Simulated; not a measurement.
# Dy10Si6, PBE: a self-consistent calculation at fixed positions

Program: an electronic-structure code (development build), plane waves with its own PAW datasets. The cell is strained, with displaced atoms. It was generated, and needn't be a real material.

## Input

Lengths are in Å, energies in eV and positions fractional. Keys for the starting density, mixing and convergence are left out.

```yaml
crystal:
  lattice:
    - [4.239381, 7.382858, -0.054443]
    - [-4.187136, 7.352695, 0.010772]
    - [-0.048954, -0.018927, 6.34373]
  atoms:
    - { symbol: Dy, position: [0.660613, 0.665162, 0.969542] }
    - { symbol: Dy, position: [0.268311, 0.399348, 0.495738] }
    - { symbol: Dy, position: [0.3128, 0.326006, 0.993005] }
    - { symbol: Dy, position: [0.698025, 0.642574, 0.506673] }
    - { symbol: Dy, position: [0.21749, 0.797741, 0.236902] }
    - { symbol: Dy, position: [0.245065, 0.992114, 0.765064] }
    - { symbol: Dy, position: [0.984293, 0.266117, 0.259814] }
    - { symbol: Dy, position: [0.774188, 0.255586, 0.708073] }
    - { symbol: Dy, position: [0.746591, 0.011107, 0.23391] }
    - { symbol: Dy, position: [0.955748, 0.770153, 0.740375] }
    - { symbol: Si, position: [0.649316, 0.388027, 0.234519] }
    - { symbol: Si, position: [0.590717, 0.991418, 0.75398] }
    - { symbol: Si, position: [0.010761, 0.624566, 0.258046] }
    - { symbol: Si, position: [0.370684, 0.633268, 0.731995] }
    - { symbol: Si, position: [0.387063, 0.031258, 0.246875] }
    - { symbol: Si, position: [0.02041, 0.396647, 0.769055] }
kpoints:
  mp_grid: { grid: [3, 3, 3], shift: [0.0, 0.5, 0.0] }
magnetization:
  spin_polarized: false
scf:
  occupations: { method: fermi_dirac }
  lower_state_search: "off"
hamiltonian:
  pseudopotentials: { kind: paw }
  xc: pbe
basis:
  ecutwfc: 420
```

## Result

- Free energy: -109839.7796 eV per cell, -6864.9862 eV per atom (its zero depends on the PAW datasets)
- Energy extrapolated to zero smearing: -109836.1825 eV per cell
- Valence electrons: 224
- k-points at the start of the run: 14
- Spin: not polarised

Electrons near each atom are the smooth valence density's integral over a sphere (radii in Å: Dy 1.40, Si 1.40). The spheres may overlap, only waves up to 11 Å⁻¹ are summed, and the values aren't ionic charges.

| Atom | Electrons |
|---|---|
| Dy 1 | 18.00 |
| Dy 2 | 18.07 |
| Dy 3 | 18.02 |
| Dy 4 | 18.01 |
| Dy 5 | 17.87 |
| Dy 6 | 17.95 |
| Dy 7 | 18.03 |
| Dy 8 | 17.87 |
| Dy 9 | 17.90 |
| Dy 10 | 17.96 |
| Si 11 | 3.34 |
| Si 12 | 3.27 |
| Si 13 | 3.43 |
| Si 14 | 3.25 |
| Si 15 | 3.22 |
| Si 16 | 3.47 |

Long-wave Fourier components of the smooth valence density, as the integral over the cell of the density times exp(-iG·r), in electrons:

| h k l | d, Å | Re | Im |
|---|---|---|---|
| 1 1 0 | 7.367 | -7.73 | -7.08 |
| 1 0 0 | 7.337 | 14.7 | 3.95 |
| 0 1 0 | 7.292 | -5.40 | 1.93 |
| 0 0 1 | 6.343 | -1.88 | 3.87 |
| 1 0 -1 | 4.838 | -6.02 | -2.86 |
| 1 1 -1 | 4.821 | -8.50 | 3.43 |
| 0 1 1 | 4.811 | 4.62 | -2.49 |
| 1 1 1 | 4.793 | 0.94 | -6.83 |
| 0 1 -1 | 4.761 | 18.1 | 4.55 |
| 1 0 1 | 4.760 | -13.7 | -9.30 |
| 2 1 0 | 4.256 | 26.5 | 6.53 |
| 1 2 0 | 4.230 | 28.6 | 0.86 |
| 1 -1 0 | 4.213 | 21.4 | 2.69 |
| 2 2 0 | 3.684 | -47.5 | -16.2 |

This state isn't known to be the ground state. Spin polarisation was switched off, and a magnetic state may lie much lower.
